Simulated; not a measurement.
# HgLa2Cs2Se6, r2SCAN: a self-consistent calculation at fixed positions

Program: an electronic-structure code (development build), plane waves with its own PAW datasets. The cell is a crystal's, with a point defect. It was generated, and needn't be a real material.

## Input

Lengths are in Å, energies in eV and positions fractional. Keys for the starting density, mixing and convergence are left out.

```yaml
crystal:
  lattice:
    - [4.446034, -0.02429, -0.008984]
    - [2.266427, -7.894988, -0.023317]
    - [0.023286, -0.027303, -11.384693]
  atoms:
    - { symbol: Hg, position: [0.520145, 0.902266, 0.251959] }
    - { symbol: La, position: [0.981603, 0.995695, 0.99173] }
    - { symbol: La, position: [0.012106, 0.004126, 0.495707] }
    - { symbol: Cs, position: [0.76766, 0.499611, 0.747244] }
    - { symbol: Cs, position: [0.25929, 0.506114, 0.237231] }
    - { symbol: Se, position: [0.405113, 0.255894, 0.963991] }
    - { symbol: Se, position: [0.569732, 0.765743, 0.43284] }
    - { symbol: Se, position: [0.63898, 0.759164, 0.023844] }
    - { symbol: Se, position: [0.391947, 0.259289, 0.558268] }
    - { symbol: Se, position: [0.085449, 0.880219, 0.747869] }
    - { symbol: Se, position: [0.931213, 0.130382, 0.257406] }
kpoints:
  mp_grid: { grid: [4, 3, 2], shift: [0.0, 0.0, 0.5] }
magnetization:
  spin_polarized: false
scf:
  occupations: { method: fermi_dirac }
  lower_state_search: "off"
hamiltonian:
  pseudopotentials: { kind: paw }
  xc: r2scan
basis:
  ecutwfc: 500
```

## Result

- Free energy: -70611.9311 eV per cell, -6419.2665 eV per atom (its zero depends on the PAW datasets)
- Energy extrapolated to zero smearing: -70611.7306 eV per cell
- Valence electrons: 156
- k-points at the start of the run: 12
- Spin: not polarised

Electrons near each atom are the smooth valence density's integral over a sphere (radii in Å: Hg 1.40, La 1.40, Cs 1.40, Se 1.40). The spheres may overlap, only waves up to 11 Å⁻¹ are summed, and the values aren't ionic charges.

| Atom | Electrons |
|---|---|
| Hg 1 | 18.68 |
| La 2 | 8.16 |
| La 3 | 8.16 |
| Cs 4 | 6.70 |
| Cs 5 | 6.69 |
| Se 6 | 14.94 |
| Se 7 | 15.26 |
| Se 8 | 15.02 |
| Se 9 | 14.92 |
| Se 10 | 14.92 |
| Se 11 | 15.03 |

Long-wave Fourier components of the smooth valence density, as its integral over the cell times exp(-iG·r), in electrons:

| h k l | d, Å | Re | Im |
|---|---|---|---|
| 0 0 1 | 11.384 | 1.18 | -18.5 |
| 0 1 0 | 7.882 | 40.7 | 10.0 |
| 0 1 1 | 6.495 | 5.07 | -13.5 |
| 0 1 -1 | 6.466 | -7.93 | 16.0 |
| 0 0 2 | 5.692 | 4.00 | 4.52 |
| 0 1 2 | 4.625 | -15.7 | -5.16 |
| 0 1 -2 | 4.604 | 0.70 | -13.4 |
| 1 1 0 | 4.291 | -8.28 | -6.43 |
| 1 0 0 | 4.267 | -21.0 | 0.96 |
| 1 1 1 | 4.022 | -21.6 | 18.7 |
| 1 1 -1 | 4.009 | 12.8 | -7.64 |
| 1 0 1 | 3.999 | 13.5 | 21.0 |
| 1 0 -1 | 3.992 | -11.8 | -9.48 |
| 0 2 0 | 3.941 | -24.6 | 20.1 |

This state isn't known to be the ground state.
